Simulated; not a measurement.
# Cs4Sn2As4, a composed functional: a self-consistent calculation at fixed positions

Program: an electronic-structure code (development build), plane waves with its own PAW datasets. The cell matches entry 1008524 of the Crystallography Open Database, at 0.979 times its volume per atom.

## Input

Lengths are in Å, energies in eV and positions fractional. Keys for the starting density, mixing and convergence are left out.

```yaml
crystal:
  lattice:
    - [0.0, 0.0, 6.904123]
    - [7.276983, -3.83932, 3.452061]
    - [7.276983, 3.83932, -3.452061]
  atoms:
    - { symbol: Cs, position: [0.34, 0.0129, 0.6929] }
    - { symbol: Cs, position: [0.66, 0.9871, 0.3071] }
    - { symbol: Cs, position: [0.16, 0.6929, 0.0129] }
    - { symbol: Cs, position: [0.84, 0.3071, 0.9871] }
    - { symbol: Sn, position: [0.25, 0.5, 0.5] }
    - { symbol: Sn, position: [0.75, 0.5, 0.5] }
    - { symbol: As, position: [0.3252, 0.773, 0.4234] }
    - { symbol: As, position: [0.6748, 0.227, 0.5766] }
    - { symbol: As, position: [0.1748, 0.4234, 0.773] }
    - { symbol: As, position: [0.8252, 0.5766, 0.227] }
kpoints:
  mp_grid: { grid: [4, 3, 3], shift: [0.0, 0.0, 0.0] }
magnetization:
  spin_polarized: false
scf:
  occupations: { method: methfessel_paxton, width: 0.192 }
  lower_state_search: "off"
hamiltonian:
  pseudopotentials: { kind: paw }
  xc:
    exchange: { pbe: { weight: 1.0, kappa: 1.291, mu: 0.195 } }
    correlation: lyp
basis:
  ecutwfc: 420
```

## Result

- Free energy: -53997.2176 eV per cell, -5399.7218 eV per atom (its zero depends on the PAW datasets)
- Energy extrapolated to zero smearing: -53997.2176 eV per cell
- Valence electrons: 124
- k-points at the start of the run: 14
- Spin: not polarised

Electrons near each atom are the smooth valence density's integral over a sphere (radii in Å: Cs 1.40, Sn 1.40, As 1.40). The spheres may overlap, only waves up to 11 Å⁻¹ are summed, and the values aren't ionic charges.

| Atom | Electrons |
|---|---|
| Cs 1 | 6.70 |
| Cs 2 | 6.70 |
| Cs 3 | 6.70 |
| Cs 4 | 6.70 |
| Sn 5 | 12.39 |
| Sn 6 | 12.39 |
| As 7 | 14.10 |
| As 8 | 14.10 |
| As 9 | 14.10 |
| As 10 | 14.10 |

Long-wave Fourier components of the smooth valence density, as its integral over the cell times exp(-iG·r), in electrons:

| h k l | d, Å | Re | Im |
|---|---|---|---|
| 0 1 1 | 7.277 | 35.7 | 0.00 |
| 0 0 1 | 6.791 | -36.1 | 0.00 |
| 0 1 0 | 6.791 | -36.1 | 0.00 |
| 1 0 -2 | 4.195 | -24.9 | 0.00 |
| 1 2 0 | 4.195 | 24.9 | 0.00 |
| 1 1 1 | 4.195 | -24.9 | 0.00 |
| 1 -1 -1 | 4.195 | 24.9 | 0.00 |
| 0 1 2 | 4.101 | -23.4 | 0.00 |
| 0 2 1 | 4.101 | -23.4 | 0.00 |
| 0 1 -1 | 3.839 | -15.4 | 0.00 |
| 0 2 2 | 3.639 | -30.7 | 0.00 |
| 2 1 -1 | 3.452 | 42.0 | 0.00 |
| 0 0 2 | 3.396 | 10.9 | 0.00 |
| 0 2 0 | 3.396 | 10.9 | 0.00 |

This state isn't known to be the ground state.
